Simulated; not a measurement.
# I6Cs2Te, a composed functional: a self-consistent calculation at fixed positions

Program: an electronic-structure code (development build), plane waves with its own PAW datasets. The cell is a slab in vacuum. It was generated, and needn't be a real material.

## Input

Lengths are in Å, energies in eV and positions fractional. Keys for the starting density, mixing and convergence are left out.

```yaml
crystal:
  lattice:
    - [11.710077, 0.0, 0.0]
    - [0.076086, -8.231585, 0.0]
    - [0.0, 0.0, 14.84255]
  atoms:
    - { symbol: I, position: [0.397179, 0.601498, 0.077256] }
    - { symbol: I, position: [0.623275, 0.351714, 0.228634] }
    - { symbol: I, position: [0.887655, 0.631427, 0.074687] }
    - { symbol: I, position: [0.100835, 0.377714, 0.226458] }
    - { symbol: I, position: [0.854321, 0.112659, 0.091025] }
    - { symbol: I, position: [0.385585, 0.143847, 0.071896] }
    - { symbol: Cs, position: [0.644053, 0.878733, 0.223752] }
    - { symbol: Cs, position: [0.123347, 0.865831, 0.204646] }
    - { symbol: Te, position: [0.379008, 0.414174, 0.204846] }
kpoints:
  mp_grid: { grid: [2, 3, 1], shift: [0.0, 0.0, 0.0] }
magnetization:
  spin_polarized: false
scf:
  occupations: { method: gaussian, width: 0.0288 }
  lower_state_search: "off"
hamiltonian:
  pseudopotentials: { kind: paw }
  xc: { exchange: r2scan, correlation: pbesol }
basis:
  ecutwfc: 500
```

## Result

- Free energy: -63627.0616 eV per cell, -7069.6735 eV per atom (its zero depends on the PAW datasets)
- Energy extrapolated to zero smearing: -63627.0607 eV per cell
- Valence electrons: 136
- k-points at the start of the run: 4
- Spin: not polarised

Electrons near each atom are the smooth valence density's integral over a sphere (radii in Å: I 1.40, Cs 1.40, Te 1.40). The spheres may overlap, only waves up to 11 Å⁻¹ are summed, and the values aren't ionic charges.

| Atom | Electrons |
|---|---|
| I 1 | 15.19 |
| I 2 | 15.06 |
| I 3 | 15.01 |
| I 4 | 15.03 |
| I 5 | 15.02 |
| I 6 | 15.06 |
| Cs 7 | 6.68 |
| Cs 8 | 6.67 |
| Te 9 | 14.01 |

Long-wave Fourier components of the smooth valence density, as its integral over the cell times exp(-iG·r), in electrons:

| h k l | d, Å | Re | Im |
|---|---|---|---|
| 0 0 1 | 14.843 | 71.5 | -95.6 |
| 1 0 0 | 11.710 | -11.2 | -4.77 |
| 1 0 1 | 9.193 | -9.40 | 7.48 |
| 1 0 -1 | 9.193 | 0.10 | -9.58 |
| 0 1 0 | 8.232 | -24.6 | -22.4 |
| 0 0 2 | 7.421 | -20.7 | -74.2 |
| 0 1 1 | 7.199 | -27.1 | 18.1 |
| 0 1 -1 | 7.199 | 15.7 | -26.4 |
| 1 1 0 | 6.764 | 3.47 | 23.2 |
| 1 -1 0 | 6.705 | 13.0 | 2.24 |
| 1 0 2 | 6.268 | 1.84 | 9.49 |
| 1 0 -2 | 6.268 | 6.07 | 0.47 |
| 1 1 1 | 6.155 | 18.4 | 5.82 |
| 1 1 -1 | 6.155 | -17.5 | 15.7 |

This state isn't known to be the ground state.
